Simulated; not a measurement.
# Zr2Te2Ge2, PBEsol with spin-orbit coupling: a self-consistent calculation at fixed positions

Program: an electronic-structure code (development build), plane waves with its own PAW datasets. The cell matches entry 1538437 of the Crystallography Open Database, at 1.032 times its volume per atom.

## Input

Lengths are in Å, energies in eV and positions fractional. Keys for the starting density, mixing and convergence are left out.

```yaml
crystal:
  lattice:
    - [3.869787, 0.0, 0.0]
    - [0.0, 3.869787, 0.0]
    - [0.0, 0.0, 8.68934]
  atoms:
    - { symbol: Zr, position: [0.0, 0.5, 0.244] }
    - { symbol: Zr, position: [0.5, 0.0, 0.756] }
    - { symbol: Te, position: [0.0, 0.5, 0.623] }
    - { symbol: Te, position: [0.5, 0.0, 0.377] }
    - { symbol: Ge, position: [0.0, 0.0, 0.0] }
    - { symbol: Ge, position: [0.5, 0.5, 0.0] }
kpoints:
  mp_grid: { grid: [5, 5, 2], shift: [0.5, 0.5, 0.5] }
magnetization:
  noncollinear: true
  spin_orbit: true
scf:
  occupations: { method: fermi_dirac, width: 0.0282 }
hamiltonian:
  pseudopotentials: { kind: paw_fr }
  xc: pbesol
basis:
  ecutwfc: 420
```

## Result

- Free energy: -30579.6410 eV per cell, -5096.6068 eV per atom (its zero depends on the PAW datasets)
- Energy extrapolated to zero smearing: -30579.6404 eV per cell
- Valence electrons: 84
- k-points at the start of the run: 6
- Spin: spinor wavefunctions, with every site's spin moment under 0.01 μB

Electrons near each atom are the smooth valence density's integral over a sphere (radii in Å: Zr 1.40, Te 1.40, Ge 1.40). The spheres may overlap, only waves up to 11 Å⁻¹ are summed, and the values aren't ionic charges.

| Atom | Electrons |
|---|---|
| Zr 1 | 10.04 |
| Zr 2 | 10.04 |
| Te 3 | 14.25 |
| Te 4 | 14.25 |
| Ge 5 | 13.05 |
| Ge 6 | 13.05 |

Long-wave Fourier components of the smooth valence density, as its integral over the cell times exp(-iG·r), in electrons:

| h k l | d, Å | Re | Im |
|---|---|---|---|
| 0 0 1 | 8.689 | 6.12 | 0.00 |
| 0 0 2 | 4.345 | 7.09 | 0.00 |
| 0 1 1 | 3.535 | 0.00 | -0.96 |
| 0 1 -1 | 3.535 | 0.00 | 0.96 |
| 1 0 1 | 3.535 | 0.00 | 0.96 |
| 1 0 -1 | 3.535 | 0.00 | -0.96 |
| 0 0 3 | 2.896 | 29.8 | 0.00 |
| 0 1 2 | 2.890 | 0.00 | 19.1 |
| 0 1 -2 | 2.890 | 0.00 | -19.1 |
| 1 0 2 | 2.890 | 0.00 | -19.1 |
| 1 0 -2 | 2.890 | 0.00 | 19.1 |
| 1 1 0 | 2.736 | -9.40 | 0.00 |
| 1 -1 0 | 2.736 | -9.40 | 0.00 |
| 1 1 1 | 2.610 | 29.2 | 0.00 |

This state isn't known to be the ground state.
